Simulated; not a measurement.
# O6Li2I2, a composed functional: a self-consistent calculation at fixed positions

Program: an electronic-structure code (development build), plane waves with its own PAW datasets. The cell is strained, with displaced atoms. It was generated, and needn't be a real material.

## Input

Lengths are in Å, energies in eV and positions fractional. Keys for the starting density, mixing and convergence are left out.

```yaml
crystal:
  lattice:
    - [5.600982, 0.142723, -0.027126]
    - [-2.676889, 4.488632, 0.043628]
    - [-0.025601, 0.032764, 5.219711]
  atoms:
    - { symbol: O, position: [0.381775, 0.086916, 0.921914] }
    - { symbol: O, position: [0.275492, 0.295989, 0.40761] }
    - { symbol: O, position: [0.925754, 0.2049, 0.892271] }
    - { symbol: O, position: [0.619584, 0.929995, 0.465824] }
    - { symbol: O, position: [0.736301, 0.669789, 0.905621] }
    - { symbol: O, position: [0.105789, 0.741541, 0.414309] }
    - { symbol: Li, position: [0.996477, 0.021623, 0.658344] }
    - { symbol: Li, position: [0.019852, 0.017945, 0.159846] }
    - { symbol: I, position: [0.350775, 0.615794, 0.211024] }
    - { symbol: I, position: [0.726262, 0.350597, 0.755029] }
kpoints:
  mp_grid: { grid: [4, 4, 4], shift: [0.5, 0.0, 0.0] }
magnetization:
  spin_polarized: false
scf:
  occupations: { method: fermi_dirac }
  lower_state_search: "off"
hamiltonian:
  pseudopotentials: { kind: paw }
  xc: { exchange: r2scan, correlation: pbe }
basis:
  ecutwfc: 500
```

## Result

- Free energy: -18867.6922 eV per cell, -1886.7692 eV per atom (its zero depends on the PAW datasets)
- Energy extrapolated to zero smearing: -18867.6920 eV per cell
- Valence electrons: 76
- k-points at the start of the run: 32
- Spin: not polarised

Electrons near each atom are the smooth valence density's integral over a sphere (radii in Å: O 0.95, Li 1.40, I 1.40). The spheres may overlap, only waves up to 11 Å⁻¹ are summed, and the values aren't ionic charges.

| Atom | Electrons |
|---|---|
| O 1 | 5.66 |
| O 2 | 5.78 |
| O 3 | 5.89 |
| O 4 | 5.57 |
| O 5 | 5.77 |
| O 6 | 5.56 |
| Li 7 | 3.84 |
| Li 8 | 3.40 |
| I 9 | 15.22 |
| I 10 | 15.82 |

Long-wave Fourier components of the smooth valence density, as the integral over the cell of the density times exp(-iG·r), in electrons:

| h k l | d, Å | Re | Im |
|---|---|---|---|
| 0 0 1 | 5.219 | 2.56 | 2.46 |
| 1 0 0 | 4.884 | -5.39 | 1.28 |
| 1 -1 0 | 4.659 | -3.68 | 3.60 |
| 0 1 0 | 4.555 | -5.97 | -3.07 |
| 1 0 -1 | 3.569 | 25.0 | -0.53 |
| 1 0 1 | 3.563 | -26.9 | 8.85 |
| 1 -1 -1 | 3.503 | -15.8 | 4.52 |
| 0 1 1 | 3.455 | 15.6 | -0.25 |
| 1 -1 1 | 3.450 | 19.4 | -7.58 |
| 0 1 -1 | 3.409 | -20.0 | -5.95 |
| 2 -1 0 | 2.797 | 10.0 | -7.86 |
| 1 1 0 | 2.730 | 10.2 | -2.69 |
| 1 -2 0 | 2.612 | 7.83 | -2.00 |
| 0 0 2 | 2.610 | -5.97 | 13.3 |

This state isn't known to be the ground state.
